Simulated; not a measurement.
# O10Sr2CsTa3, a composed functional: a self-consistent calculation at fixed positions

Program: an electronic-structure code (development build), plane waves with its own PAW datasets. The cell matches entry 1526809 of the Crystallography Open Database, at 1.000 times its volume per atom.

## Input

Lengths are in Å, energies in eV and positions fractional. Keys for the starting density, mixing and convergence are left out.

```yaml
crystal:
  lattice:
    - [3.899, 0.0, 0.0]
    - [0.0, 3.899, 0.0]
    - [0.0, 0.0, 15.5359]
  atoms:
    - { symbol: O, position: [0.0, 0.5, 0.257] }
    - { symbol: O, position: [0.5, 0.0, 0.257] }
    - { symbol: O, position: [0.0, 0.5, 0.743] }
    - { symbol: O, position: [0.5, 0.0, 0.743] }
    - { symbol: Sr, position: [0.5, 0.5, 0.1442] }
    - { symbol: Sr, position: [0.5, 0.5, 0.8558] }
    - { symbol: O, position: [0.0, 0.0, 0.396] }
    - { symbol: O, position: [0.0, 0.0, 0.604] }
    - { symbol: Cs, position: [0.5, 0.5, 0.5] }
    - { symbol: Ta, position: [0.0, 0.0, 0.2832] }
    - { symbol: Ta, position: [0.0, 0.0, 0.7168] }
    - { symbol: O, position: [0.0, 0.0, 0.128] }
    - { symbol: O, position: [0.0, 0.0, 0.872] }
    - { symbol: O, position: [0.0, 0.5, 0.0] }
    - { symbol: O, position: [0.5, 0.0, 0.0] }
    - { symbol: Ta, position: [0.0, 0.0, 0.0] }
kpoints:
  mp_grid: { grid: [5, 5, 2], shift: [0.0, 0.0, 0.0] }
magnetization:
  spin_polarized: false
scf:
  occupations: { method: cold, width: 0.1901 }
  lower_state_search: "off"
hamiltonian:
  pseudopotentials: { kind: paw }
  xc:
    exchange: { pbe: { weight: 1.0, kappa: 0.739, mu: 0.217 } }
    correlation: pbe
basis:
  ecutwfc: 420
```

## Result

- Free energy: -48221.3298 eV per cell, -3013.8331 eV per atom (its zero depends on the PAW datasets)
- Energy extrapolated to zero smearing: -48221.3298 eV per cell
- Valence electrons: 128
- k-points at the start of the run: 12
- Spin: not polarised

Electrons near each atom are the smooth valence density's integral over a sphere (radii in Å: O 0.95, Sr 1.40, Cs 1.40, Ta 1.40). The spheres may overlap, only waves up to 11 Å⁻¹ are summed, and the values aren't ionic charges.

| Atom | Electrons |
|---|---|
| O 1 | 5.81 |
| O 2 | 5.81 |
| O 3 | 5.81 |
| O 4 | 5.81 |
| Sr 5 | 8.06 |
| Sr 6 | 8.06 |
| O 7 | 5.76 |
| O 8 | 5.76 |
| Cs 9 | 6.69 |
| Ta 10 | 12.18 |
| Ta 11 | 12.18 |
| O 12 | 5.72 |
| O 13 | 5.72 |
| O 14 | 5.84 |
| O 15 | 5.84 |
| Ta 16 | 12.15 |

Long-wave Fourier components of the smooth valence density, as its integral over the cell times exp(-iG·r), in electrons:

| h k l | d, Å | Re | Im |
|---|---|---|---|
| 0 0 1 | 15.536 | 20.3 | 0.00 |
| 0 0 2 | 7.768 | -15.1 | 0.00 |
| 0 0 3 | 5.179 | 11.8 | 0.00 |
| 0 1 0 | 3.899 | 28.7 | 0.00 |
| 1 0 0 | 3.899 | 28.7 | 0.00 |
| 0 0 4 | 3.884 | 24.2 | 0.00 |
| 0 1 1 | 3.782 | 0.79 | 0.00 |
| 0 1 -1 | 3.782 | 0.79 | 0.00 |
| 1 0 1 | 3.782 | 0.79 | 0.00 |
| 1 0 -1 | 3.782 | 0.79 | 0.00 |
| 0 1 2 | 3.485 | -5.21 | 0.00 |
| 0 1 -2 | 3.485 | -5.21 | 0.00 |
| 1 0 2 | 3.485 | -5.21 | 0.00 |
| 1 0 -2 | 3.485 | -5.21 | 0.00 |

This state isn't known to be the ground state.
